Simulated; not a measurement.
# F6CdRh, PBE with spin-orbit coupling: a self-consistent calculation at fixed positions

Program: an electronic-structure code (development build), plane waves with its own PAW datasets. The cell is a known structure type with other elements put in, at an estimated volume. It was generated, and needn't be a real material.

## Input

Lengths are in Å, energies in eV and positions fractional. Keys for the starting density, mixing and convergence are left out.

```yaml
crystal:
  lattice:
    - [5.011305, 0.0, 0.0]
    - [-2.505652, 4.339918, 0.0]
    - [-2.505652, 1.446639, 4.731806]
  atoms:
    - { symbol: F, position: [0.25, 0.083, 0.751] }
    - { symbol: F, position: [0.917, 0.416, 0.751] }
    - { symbol: F, position: [0.584, 0.75, 0.751] }
    - { symbol: F, position: [0.75, 0.917, 0.249] }
    - { symbol: F, position: [0.083, 0.584, 0.249] }
    - { symbol: F, position: [0.416, 0.25, 0.249] }
    - { symbol: Cd, position: [0.5, 0.5, 0.5] }
    - { symbol: Rh, position: [0.0, 0.0, 0.0], spin: 1, spin_axis: [-0.82335, -0.26693, 0.50085] }
kpoints:
  mp_grid: { grid: [4, 4, 4], shift: [0.0, 0.0, 0.5] }
magnetization:
  noncollinear: true
  spin_orbit: true
scf:
  occupations: { method: fermi_dirac }
hamiltonian:
  pseudopotentials: { kind: paw_fr }
  xc: pbe
basis:
  ecutwfc: 420
```

## Result

- Free energy: -19508.0274 eV per cell, -2438.5034 eV per atom (its zero depends on the PAW datasets)
- Energy extrapolated to zero smearing: -19507.9404 eV per cell
- Valence electrons: 79
- k-points at the start of the run: 32
- Spin: spinor wavefunctions
- Total spin moment of the cell: about (0.1, -0.7, 0.2) μB

Electrons near each atom are the smooth valence density's integral over a sphere (radii in Å: F 0.96, Cd 1.40, Rh 1.40). The spheres may overlap, only waves up to 11 Å⁻¹ are summed, and the values aren't ionic charges. The spin moments are the program's own, under a smooth weight round each atom that overlaps its neighbours', so an atom can show some of a neighbour's spin and they needn't add up to the total.

| Atom | Electrons | Spin moment (x, y, z), μB |
|---|---|---|
| F 1 | 6.67 | 0.01, -0.05, 0.02 |
| F 2 | 6.67 | 0.01, -0.06, 0.02 |
| F 3 | 6.67 | 0.01, -0.06, 0.01 |
| F 4 | 6.67 | 0.01, -0.05, 0.02 |
| F 5 | 6.67 | 0.01, -0.06, 0.02 |
| F 6 | 6.67 | 0.01, -0.06, 0.01 |
| Cd 7 | 19.20 | 0.01, -0.03, 0.01 |
| Rh 8 | 16.08 | 0.05, -0.41, 0.12 |

Long-wave Fourier components of the smooth valence density, as its integral over the cell times exp(-iG·r), in electrons:

| h k l | d, Å | Re | Im |
|---|---|---|---|
| 0 0 1 | 4.732 | -2.79 | 0.00 |
| 0 1 0 | 4.150 | -3.03 | 0.00 |
| 1 0 0 | 4.150 | -3.03 | 0.00 |
| 1 -1 -1 | 4.150 | -3.03 | 0.00 |
| 0 1 1 | 3.703 | 27.0 | 0.00 |
| 1 0 -1 | 3.703 | 27.0 | 0.00 |
| 1 -1 0 | 3.703 | 27.0 | 0.00 |
| 0 1 -1 | 2.747 | 22.3 | 0.00 |
| 1 0 1 | 2.747 | 22.3 | 0.00 |
| 1 -1 -2 | 2.747 | 22.3 | 0.00 |
| 1 1 0 | 2.506 | 6.12 | 0.00 |
| 1 -2 -1 | 2.506 | 6.12 | 0.00 |
| 2 -1 -1 | 2.506 | 6.12 | 0.00 |
| 1 -1 1 | 2.376 | -2.92 | 0.00 |

This state isn't known to be the ground state.
